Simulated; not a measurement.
# Cu2Cl4Rb2, PBEsol with spin-orbit coupling: a self-consistent calculation at fixed positions

Program: an electronic-structure code (development build), plane waves with its own PAW datasets. The cell is a known structure type with other elements put in, then strained and with its atoms displaced. It was generated, and needn't be a real material.

## Input

Lengths are in Å, energies in eV and positions fractional. Keys for the starting density, mixing and convergence are left out.

```yaml
crystal:
  lattice:
    - [5.774575, 0.139375, -0.207695]
    - [2.712049, -7.041186, -0.324865]
    - [0.235938, -0.199688, -6.361428]
  atoms:
    - { symbol: Cu, position: [0.992106, 0.000571, 0.744859], spin: 1, spin_axis: [0.03705, -0.03135, -0.99882] }
    - { symbol: Cu, position: [0.001977, 0.998566, 0.263098], spin: 1, spin_axis: [0.03705, -0.03135, -0.99882] }
    - { symbol: Cl, position: [0.103979, 0.79239, 0.001429] }
    - { symbol: Cl, position: [0.897974, 0.202959, 0.504703] }
    - { symbol: Cl, position: [0.902411, 0.200945, 0.995896] }
    - { symbol: Cl, position: [0.095676, 0.793147, 0.496527] }
    - { symbol: Rb, position: [0.303436, 0.383851, 0.745336] }
    - { symbol: Rb, position: [0.691103, 0.614591, 0.252725] }
kpoints:
  mp_grid: { grid: [4, 3, 3], shift: [0.5, 0.0, 0.0] }
magnetization:
  noncollinear: true
  spin_orbit: true
scf:
  occupations: { method: fermi_dirac }
hamiltonian:
  pseudopotentials: { kind: paw_fr }
  xc: pbesol
basis:
  ecutwfc: 420
```

## Result

- Free energy: -23863.0074 eV per cell, -2982.8759 eV per atom (its zero depends on the PAW datasets)
- Energy extrapolated to zero smearing: -23863.0026 eV per cell
- Valence electrons: 84
- k-points at the start of the run: 36
- Spin: spinor wavefunctions, with every site's spin moment under 0.01 μB

Electrons near each atom are the smooth valence density's integral over a sphere (radii in Å: Cu 1.40, Cl 1.28, Rb 1.40). The spheres may overlap, only waves up to 11 Å⁻¹ are summed, and the values aren't ionic charges.

| Atom | Electrons |
|---|---|
| Cu 1 | 19.30 |
| Cu 2 | 19.29 |
| Cl 3 | 6.37 |
| Cl 4 | 6.49 |
| Cl 5 | 6.38 |
| Cl 6 | 6.48 |
| Rb 7 | 7.43 |
| Rb 8 | 7.42 |

Long-wave Fourier components of the smooth valence density, as its integral over the cell times exp(-iG·r), in electrons:

| h k l | d, Å | Re | Im |
|---|---|---|---|
| 0 1 0 | 7.093 | 31.8 | 0.17 |
| 0 0 1 | 6.339 | -2.34 | 0.20 |
| 1 0 0 | 5.434 | 48.8 | 0.56 |
| 1 1 0 | 5.240 | 47.6 | 0.93 |
| 0 1 1 | 4.887 | 7.45 | 0.21 |
| 0 1 -1 | 4.581 | -10.5 | -0.06 |
| 1 1 1 | 4.236 | -13.1 | -0.44 |
| 1 0 1 | 4.223 | 7.80 | 0.04 |
| 1 0 -1 | 4.035 | -11.1 | -0.56 |
| 1 1 -1 | 3.867 | 9.02 | -0.21 |
| 1 -1 0 | 3.752 | 34.6 | 0.72 |
| 1 2 0 | 3.564 | 33.6 | 0.77 |
| 0 2 0 | 3.547 | 17.6 | -0.31 |
| 1 2 1 | 3.242 | 2.21 | 0.18 |

This state isn't known to be the ground state.
